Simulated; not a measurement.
# Cu2Se8Ag2La4, r2SCAN: a self-consistent calculation at fixed positions

Program: an electronic-structure code (development build), plane waves with its own PAW datasets. The cell is a known structure type with other elements put in, at an estimated volume. It was generated, and needn't be a real material.

## Input

Lengths are in Å, energies in eV and positions fractional. Keys for the starting density, mixing and convergence are left out.

```yaml
crystal:
  lattice:
    - [4.122348, 0.0, 0.0]
    - [2.061174, -7.149041, 0.0]
    - [0.0, 0.0, -14.144195]
  atoms:
    - { symbol: Cu, position: [0.83478, 0.33044, 0.75] }
    - { symbol: Cu, position: [0.16522, 0.66956, 0.25] }
    - { symbol: Se, position: [0.26027, 0.47946, 0.3878] }
    - { symbol: Se, position: [0.73973, 0.52054, 0.8878] }
    - { symbol: Se, position: [0.73973, 0.52054, 0.6122] }
    - { symbol: Se, position: [0.26027, 0.47946, 0.1122] }
    - { symbol: Se, position: [0.42193, 0.15614, 0.75] }
    - { symbol: Se, position: [0.57807, 0.84386, 0.25] }
    - { symbol: Ag, position: [0.1056, 0.7888, 0.75] }
    - { symbol: Ag, position: [0.8944, 0.2112, 0.25] }
    - { symbol: La, position: [0.36548, 0.26904, 0.93932] }
    - { symbol: La, position: [0.63452, 0.73096, 0.43932] }
    - { symbol: La, position: [0.63452, 0.73096, 0.06068] }
    - { symbol: La, position: [0.36548, 0.26904, 0.56068] }
    - { symbol: Se, position: [0.0, 0.0, 0.0] }
    - { symbol: Se, position: [0.0, 0.0, 0.5] }
kpoints:
  mp_grid: { grid: [5, 3, 2], shift: [0.0, 0.0, 0.0] }
magnetization:
  spin_polarized: false
scf:
  occupations: { method: fermi_dirac, width: 0.0299 }
  lower_state_search: "off"
hamiltonian:
  pseudopotentials: { kind: paw }
  xc: r2scan
basis:
  ecutwfc: 500
```

## Result

- Free energy: -97374.3922 eV per cell, -6085.8995 eV per atom (its zero depends on the PAW datasets)
- Energy extrapolated to zero smearing: -97374.3922 eV per cell
- Valence electrons: 248
- k-points at the start of the run: 16
- Spin: not polarised

Electrons near each atom are the smooth valence density's integral over a sphere (radii in Å: Cu 1.40, Se 1.40, Ag 1.40, La 1.40). The spheres may overlap, only waves up to 11 Å⁻¹ are summed, and the values aren't ionic charges.

| Atom | Electrons |
|---|---|
| Cu 1 | 18.74 |
| Cu 2 | 18.74 |
| Se 3 | 15.26 |
| Se 4 | 15.26 |
| Se 5 | 15.26 |
| Se 6 | 15.26 |
| Se 7 | 15.26 |
| Se 8 | 15.26 |
| Ag 9 | 17.66 |
| Ag 10 | 17.66 |
| La 11 | 8.26 |
| La 12 | 8.26 |
| La 13 | 8.26 |
| La 14 | 8.26 |
| Se 15 | 15.19 |
| Se 16 | 15.19 |

Long-wave Fourier components of the smooth valence density, as its integral over the cell times exp(-iG·r), in electrons:

| h k l | d, Å | Re | Im |
|---|---|---|---|
| 0 1 0 | 7.149 | -25.9 | 0.00 |
| 0 0 2 | 7.072 | -35.8 | 0.00 |
| 0 1 1 | 6.380 | 29.7 | 0.00 |
| 0 1 -1 | 6.380 | -29.7 | 0.00 |
| 0 1 2 | 5.028 | 9.68 | 0.00 |
| 0 1 -2 | 5.028 | 9.68 | 0.00 |
| 1 0 0 | 3.961 | 24.0 | 0.00 |
| 1 1 0 | 3.961 | 24.0 | 0.00 |
| 0 1 3 | 3.936 | -5.19 | 0.00 |
| 0 1 -3 | 3.936 | 5.19 | 0.00 |
| 1 0 1 | 3.814 | -23.8 | 0.00 |
| 1 0 -1 | 3.814 | 23.8 | 0.00 |
| 1 1 1 | 3.814 | 23.8 | 0.00 |
| 1 1 -1 | 3.814 | -23.8 | 0.00 |

This state isn't known to be the ground state.
